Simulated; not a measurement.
# Zr2Br2, PBE0: a self-consistent calculation at fixed positions

Program: an electronic-structure code (development build), plane waves with its own PAW datasets. The cell matches entry 4343762 of the Crystallography Open Database, at 0.980 times its volume per atom.

## Input

Lengths are in Å, energies in eV and positions fractional. Keys for the starting density, mixing and convergence are left out.

```yaml
crystal:
  lattice:
    - [3.479608, 0.0, 0.0]
    - [-1.739804, 3.013436, 0.0]
    - [-1.739804, 1.004479, 9.294252]
  atoms:
    - { symbol: Zr, position: [0.2092, 0.7908, 0.6276] }
    - { symbol: Zr, position: [0.7908, 0.2092, 0.3724] }
    - { symbol: Br, position: [0.3917, 0.6083, 0.1751] }
    - { symbol: Br, position: [0.6083, 0.3917, 0.8249] }
kpoints:
  mp_grid: { grid: [4, 4, 1], shift: [0, 0, 0] }
magnetization:
  spin_polarized: false
scf:
  occupations: { method: gaussian, width: 0.089 }
hamiltonian:
  pseudopotentials: { kind: paw }
  xc: pbe0
basis:
  ecutwfc: 420
```

## Result

The hybrid ran on the mesh above. Its free energy and density were then corrected to a 6×6×2 mesh, by adding the change that a PBE run showed between the two meshes.

- Free energy: -13945.8620 eV per cell, -3486.4655 eV per atom (its zero depends on the PAW datasets)
- Valence electrons: 38
- k-points at the start of the run: 7
- Spin: not polarised

Electrons near each atom are the smooth valence density's integral over a sphere (radii in Å: Zr 1.40, Br 1.40). The spheres may overlap, only waves up to 11 Å⁻¹ are summed, and the values aren't ionic charges.

| Atom | Electrons |
|---|---|
| Zr 1 | 9.93 |
| Zr 2 | 9.93 |
| Br 3 | 6.23 |
| Br 4 | 6.23 |

Long-wave Fourier components of the smooth valence density, as its integral over the cell times exp(-iG·r), in electrons:

| h k l | d, Å | Re | Im |
|---|---|---|---|
| 0 0 1 | 9.294 | -9.57 | 0.00 |
| 0 0 2 | 4.647 | -5.97 | 0.00 |
| 0 0 3 | 3.098 | 2.90 | 0.00 |
| 1 0 0 | 2.996 | -1.40 | 0.00 |
| 0 1 0 | 2.996 | -1.40 | 0.00 |
| 1 -1 -1 | 2.996 | -1.40 | 0.00 |
| 1 0 -1 | 2.945 | -8.77 | 0.00 |
| 0 1 1 | 2.945 | -8.77 | 0.00 |
| 1 -1 0 | 2.945 | -8.77 | 0.00 |
| 0 1 -1 | 2.766 | 0.96 | 0.00 |
| 1 0 1 | 2.766 | 0.96 | 0.00 |
| 1 -1 -2 | 2.766 | 0.97 | 0.00 |
| 0 1 2 | 2.651 | 13.7 | 0.00 |
| 1 0 -2 | 2.651 | 13.7 | 0.00 |

This state isn't known to be the ground state.
